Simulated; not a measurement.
# Si2, PBE: a self-consistent calculation at fixed positions

Program: an electronic-structure code (development build), plane waves with its own PAW datasets. The cell is a known structure type with other elements put in, then strained and with its atoms displaced. It was generated, and needn't be a real material.

## Input

Lengths are in Å, energies in eV and positions fractional. Keys for the starting density, mixing and convergence are left out.

```yaml
crystal:
  lattice:
    - [3.187204, -0.071162, 0.030041]
    - [1.531969, 2.681574, 0.079262]
    - [0.048773, 0.120433, 5.025687]
  atoms:
    - { symbol: Si, position: [0.600886, 0.700842, 0.288607] }
    - { symbol: Si, position: [0.263397, 0.305956, 0.731015] }
kpoints:
  mp_grid: { grid: [6, 7, 4], shift: [0.0, 0.0, 0.5] }
magnetization:
  spin_polarized: false
scf:
  occupations: { method: fermi_dirac }
  lower_state_search: "off"
hamiltonian:
  pseudopotentials: { kind: paw }
  xc: pbe
basis:
  ecutwfc: 420
```

## Result

- Free energy: -1269.6870 eV per cell, -634.8435 eV per atom (its zero depends on the PAW datasets)
- Energy extrapolated to zero smearing: -1269.6676 eV per cell
- Valence electrons: 8
- k-points at the start of the run: 84
- Spin: not polarised

Electrons near each atom are the smooth valence density's integral over a sphere (radii in Å: Si 1.40). The spheres may overlap, only waves up to 11 Å⁻¹ are summed, and the values aren't ionic charges.

| Atom | Electrons |
|---|---|
| Si 1 | 2.80 |
| Si 2 | 2.80 |

Long-wave Fourier components of the smooth valence density, as its integral over the cell times exp(-iG·r), in electrons:

| h k l | d, Å | Re | Im |
|---|---|---|---|
| 0 0 1 | 5.021 | -0.89 | 0.05 |
| 1 0 0 | 2.803 | -0.68 | -0.31 |
| 0 1 0 | 2.713 | -0.44 | 0.01 |
| 1 1 0 | 2.693 | -0.81 | -0.35 |
| 0 0 2 | 2.510 | -0.81 | 0.10 |
| 1 0 -1 | 2.454 | -0.55 | -0.29 |
| 1 0 1 | 2.440 | 0.70 | 0.27 |
| 0 1 1 | 2.436 | 0.77 | -0.06 |
| 1 1 1 | 2.415 | -0.41 | -0.15 |
| 0 1 -1 | 2.340 | -0.50 | -0.02 |
| 1 1 -1 | 2.333 | 0.45 | 0.23 |
| 0 1 2 | 1.888 | 0.05 | -0.01 |
| 1 0 -2 | 1.876 | -0.08 | -0.05 |
| 1 1 2 | 1.875 | -0.11 | -0.03 |

This state isn't known to be the ground state.
